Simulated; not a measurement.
# I4GaMgBr, PBE: a self-consistent calculation at fixed positions

Program: an electronic-structure code (development build), plane waves with its own PAW datasets. The cell is a crystal's, with a point defect. It was generated, and needn't be a real material.

## Input

Lengths are in Å, energies in eV and positions fractional. Keys for the starting density, mixing and convergence are left out.

```yaml
crystal:
  lattice:
    - [-0.008046, 6.44387, -0.061217]
    - [6.500714, -0.008046, -0.031382]
    - [3.275798, 3.275389, -6.037181]
  atoms:
    - { symbol: I, position: [0.620914, 0.620743, 0.233401] }
    - { symbol: I, position: [0.384822, 0.896179, 0.797387] }
    - { symbol: I, position: [0.132305, 0.104814, 0.236611] }
    - { symbol: I, position: [0.873589, 0.392938, 0.756496] }
    - { symbol: Ga, position: [0.750446, 0.20375, 0.512079] }
    - { symbol: Mg, position: [0.490682, 0.469203, 0.003554] }
    - { symbol: Br, position: [0.573058, 0.991059, 0.320281] }
kpoints:
  mp_grid: { grid: [3, 3, 3], shift: [0.5, 0.0, 0.5] }
magnetization:
  spin_polarized: false
scf:
  occupations: { method: fermi_dirac }
  lower_state_search: "off"
hamiltonian:
  pseudopotentials: { kind: paw }
  xc: pbe
basis:
  ecutwfc: 420
```

## Result

- Free energy: -38543.4501 eV per cell, -5506.2072 eV per atom (its zero depends on the PAW datasets)
- Energy extrapolated to zero smearing: -38543.4014 eV per cell
- Valence electrons: 98
- k-points at the start of the run: 14
- Spin: not polarised

Electrons near each atom are the smooth valence density's integral over a sphere (radii in Å: I 1.40, Ga 1.40, Mg 1.40, Br 1.40). The spheres may overlap, only waves up to 11 Å⁻¹ are summed, and the values aren't ionic charges.

| Atom | Electrons |
|---|---|
| I 1 | 15.08 |
| I 2 | 15.18 |
| I 3 | 15.14 |
| I 4 | 15.12 |
| Ga 5 | 11.84 |
| Mg 6 | 9.05 |
| Br 7 | 6.13 |

Long-wave Fourier components of the smooth valence density, as its integral over the cell times exp(-iG·r), in electrons:

| h k l | d, Å | Re | Im |
|---|---|---|---|
| 0 0 1 | 5.990 | 2.52 | -5.02 |
| 0 1 1 | 5.737 | -8.63 | 5.64 |
| 1 0 1 | 5.720 | -10.2 | -9.89 |
| 0 1 0 | 5.690 | 1.35 | -11.5 |
| 1 0 0 | 5.630 | -14.9 | 13.3 |
| 1 -1 0 | 4.582 | -6.47 | -0.54 |
| 1 1 1 | 4.570 | -0.20 | -9.67 |
| 1 1 2 | 3.670 | 22.9 | 41.7 |
| 1 -1 1 | 3.651 | 18.4 | -49.0 |
| 1 -1 -1 | 3.628 | 15.0 | 38.6 |
| 1 1 0 | 3.598 | 11.4 | -40.0 |
| 1 0 2 | 3.424 | -1.84 | 0.99 |
| 0 1 2 | 3.417 | -10.6 | -2.80 |
| 0 1 -1 | 3.388 | -11.3 | 13.2 |

This state isn't known to be the ground state.
